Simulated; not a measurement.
# Sm2Rh4, PBE: a self-consistent calculation at fixed positions

Program: an electronic-structure code (development build), plane waves with its own PAW datasets. The cell is a known structure type with other elements put in, then strained and with its atoms displaced. It was generated, and needn't be a real material.

## Input

Lengths are in Å, energies in eV and positions fractional. Keys for the starting density, mixing and convergence are left out.

```yaml
crystal:
  lattice:
    - [-0.020761, 3.909843, 3.910185]
    - [3.913347, -0.011152, 3.900576]
    - [3.919939, 3.906826, -0.017744]
  atoms:
    - { symbol: Sm, position: [0.991142, 0.951491, 0.033464] }
    - { symbol: Sm, position: [0.287023, 0.249129, 0.29272] }
    - { symbol: Rh, position: [0.594419, 0.571663, 0.704393] }
    - { symbol: Rh, position: [0.134169, 0.660295, 0.585352] }
    - { symbol: Rh, position: [0.634027, 0.573394, 0.153702] }
    - { symbol: Rh, position: [0.588955, 0.091961, 0.663234] }
kpoints:
  mp_grid: { grid: [4, 4, 4], shift: [0.0, 0.0, 0.5] }
magnetization:
  spin_polarized: false
scf:
  occupations: { method: fermi_dirac }
  lower_state_search: "off"
hamiltonian:
  pseudopotentials: { kind: paw }
  xc: pbe
basis:
  ecutwfc: 420
```

## Result

- Free energy: -42094.6600 eV per cell, -7015.7767 eV per atom (its zero depends on the PAW datasets)
- Energy extrapolated to zero smearing: -42093.8942 eV per cell
- Valence electrons: 100
- k-points at the start of the run: 32
- Spin: not polarised

Electrons near each atom are the smooth valence density's integral over a sphere (radii in Å: Sm 1.40, Rh 1.40). The spheres may overlap, only waves up to 11 Å⁻¹ are summed, and the values aren't ionic charges.

| Atom | Electrons |
|---|---|
| Sm 1 | 13.73 |
| Sm 2 | 13.81 |
| Rh 3 | 16.19 |
| Rh 4 | 16.16 |
| Rh 5 | 16.20 |
| Rh 6 | 16.16 |

Long-wave Fourier components of the smooth valence density, as its integral over the cell times exp(-iG·r), in electrons:

| h k l | d, Å | Re | Im |
|---|---|---|---|
| 1 0 0 | 4.537 | -14.1 | 4.14 |
| 0 0 1 | 4.533 | -6.63 | 6.84 |
| 0 1 0 | 4.523 | -9.24 | 7.96 |
| 1 1 1 | 4.505 | 0.18 | -9.29 |
| 0 1 1 | 3.927 | -2.87 | 3.87 |
| 1 1 0 | 3.914 | 7.60 | 6.76 |
| 1 0 1 | 3.914 | -2.30 | 3.52 |
| 1 0 -1 | 2.782 | 12.8 | 15.0 |
| 1 -1 0 | 2.777 | 14.7 | -10.8 |
| 0 1 -1 | 2.771 | 12.3 | -0.22 |
| 1 1 2 | 2.767 | 14.4 | 1.21 |
| 2 1 1 | 2.765 | 13.0 | -0.62 |
| 1 2 1 | 2.763 | 14.3 | -6.20 |
| 1 -1 -1 | 2.373 | 20.6 | 16.1 |

This state isn't known to be the ground state.
